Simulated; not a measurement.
# GeB, PBE: a self-consistent calculation at fixed positions

Program: an electronic-structure code (development build), plane waves with its own PAW datasets. The system is an isolated atom, molecule or cluster in a periodic box.

## Input

Lengths are in Å, energies in eV and positions fractional. Keys for the starting density, mixing and convergence are left out.

```yaml
crystal:
  lattice:
    - [10.164154, 0.0, 0.0]
    - [0.0, 9.21107, 0.0]
    - [0.0, 0.0, 9.949027]
  atoms:
    - { symbol: Ge, position: [0.575209345, 0.530242443, 0.557044731], spin: 0.5 }
    - { symbol: B, position: [0.424790655, 0.469757557, 0.442955269], spin: 0.5 }
kpoints:
  mp_grid: { grid: [1, 1, 1], shift: [0.0, 0.0, 0.0] }
magnetization:
  spin_polarized: true
scf:
  occupations: { method: fermi_dirac }
hamiltonian:
  pseudopotentials: { kind: paw }
  xc: pbe
basis:
  ecutwfc: 420
```

## Result

- Free energy: -4444.3786 eV per cell, -2222.1893 eV per atom (its zero depends on the PAW datasets)
- Energy extrapolated to zero smearing: -4444.3767 eV per cell
- Valence electrons: 17
- k-points at the start of the run: 1
- Spin: collinear
- Total spin moment of the cell: about 3.0 μB

Electrons near each atom are the smooth valence density's integral over a sphere (radii in Å: Ge 1.40, B 1.15). The spheres may overlap, only waves up to 11 Å⁻¹ are summed, and the values aren't ionic charges. The spin moments are the program's own, from other spheres that don't overlap.

| Atom | Electrons | Spin moment, μB |
|---|---|---|
| Ge 1 | 12.68 | 0.22 |
| B 2 | 2.25 | 0.64 |

Long-wave Fourier components of the smooth valence density, as its integral over the cell times exp(-iG·r), in electrons:

| h k l | d, Å | Re | Im |
|---|---|---|---|
| 1 0 0 | 10.164 | -14.4 | 4.77 |
| 0 0 1 | 9.949 | -15.1 | 3.67 |
| 0 1 0 | 9.211 | -15.7 | 1.97 |
| 1 0 1 | 7.110 | 10.3 | -7.50 |
| 1 0 -1 | 7.110 | 15.3 | -1.16 |
| 1 1 0 | 6.825 | 12.0 | -6.24 |
| 1 -1 0 | 6.825 | 14.7 | -2.83 |
| 0 1 1 | 6.759 | 13.0 | -5.28 |
| 0 1 -1 | 6.759 | 15.0 | 1.70 |
| 1 1 1 | 5.628 | -7.58 | 8.39 |
| 1 1 -1 | 5.628 | -13.9 | 2.97 |
| 1 -1 1 | 5.628 | -11.7 | 5.91 |
| 1 -1 -1 | 5.628 | -14.6 | -0.75 |
| 2 0 0 | 5.082 | 8.25 | -7.86 |

This state isn't known to be the ground state.
